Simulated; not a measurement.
# La8P6, a composed functional: a self-consistent calculation at fixed positions

Program: an electronic-structure code (development build), plane waves with its own PAW datasets. The cell is a known structure type with other elements put in, at an estimated volume. It was generated, and needn't be a real material.

## Input

Lengths are in Å, energies in eV and positions fractional. Keys for the starting density, mixing and convergence are left out.

```yaml
crystal:
  lattice:
    - [-4.616579, 4.616579, 4.616579]
    - [4.616579, -4.616579, 4.616579]
    - [4.616579, 4.616579, -4.616579]
  atoms:
    - { symbol: La, position: [0.148, 0.148, 0.148] }
    - { symbol: La, position: [0.852, 0.5, 0.0] }
    - { symbol: La, position: [0.5, 0.0, 0.352] }
    - { symbol: La, position: [0.0, 0.852, 0.5] }
    - { symbol: La, position: [0.352, 0.5, 0.0] }
    - { symbol: La, position: [0.648, 0.648, 0.648] }
    - { symbol: La, position: [0.0, 0.352, 0.5] }
    - { symbol: La, position: [0.5, 0.0, 0.852] }
    - { symbol: P, position: [0.25, 0.625, 0.375] }
    - { symbol: P, position: [0.375, 0.25, 0.625] }
    - { symbol: P, position: [0.75, 0.875, 0.125] }
    - { symbol: P, position: [0.125, 0.75, 0.875] }
    - { symbol: P, position: [0.625, 0.375, 0.25] }
    - { symbol: P, position: [0.875, 0.125, 0.75] }
kpoints:
  mp_grid: { grid: [3, 3, 3], shift: [0.5, 0.5, 0.5] }
magnetization:
  spin_polarized: false
scf:
  occupations: { method: methfessel_paxton, width: 0.0266 }
  lower_state_search: "off"
hamiltonian:
  pseudopotentials: { kind: paw }
  xc: { exchange: pbe, correlation: lyp }
basis:
  ecutwfc: 420
```

## Result

- Free energy: -54514.1006 eV per cell, -3893.8643 eV per atom (its zero depends on the PAW datasets)
- Energy extrapolated to zero smearing: -54514.0990 eV per cell
- Valence electrons: 118
- k-points at the start of the run: 4
- Spin: not polarised

Electrons near each atom are the smooth valence density's integral over a sphere (radii in Å: La 1.40, P 1.39). The spheres may overlap, only waves up to 11 Å⁻¹ are summed, and the values aren't ionic charges.

| Atom | Electrons |
|---|---|
| La 1 | 8.22 |
| La 2 | 8.22 |
| La 3 | 8.22 |
| La 4 | 8.22 |
| La 5 | 8.22 |
| La 6 | 8.22 |
| La 7 | 8.22 |
| La 8 | 8.22 |
| P 9 | 4.48 |
| P 10 | 4.48 |
| P 11 | 4.48 |
| P 12 | 4.48 |
| P 13 | 4.48 |
| P 14 | 4.48 |

Long-wave Fourier components of the smooth valence density, as its integral over the cell times exp(-iG·r), in electrons:

| h k l | d, Å | Re | Im |
|---|---|---|---|
| 0 1 1 | 3.769 | -8.64 | -2.76 |
| 0 1 -2 | 3.769 | -8.64 | -2.76 |
| 0 2 -1 | 3.769 | 8.64 | -2.76 |
| 1 0 1 | 3.769 | -8.64 | -2.76 |
| 1 0 -2 | 3.769 | 8.64 | 2.76 |
| 1 1 0 | 3.769 | -8.64 | -2.76 |
| 1 1 -2 | 3.769 | 8.64 | 2.76 |
| 1 -2 0 | 3.769 | -8.64 | -2.76 |
| 1 -2 1 | 3.769 | 8.64 | 2.76 |
| 2 0 -1 | 3.769 | -8.64 | 2.76 |
| 2 -1 0 | 3.769 | 8.64 | -2.76 |
| 2 -1 -1 | 3.769 | 8.64 | -2.76 |
| 0 0 2 | 3.264 | 8.72 | 0.00 |
| 0 2 0 | 3.264 | 8.72 | 0.00 |

This state isn't known to be the ground state.
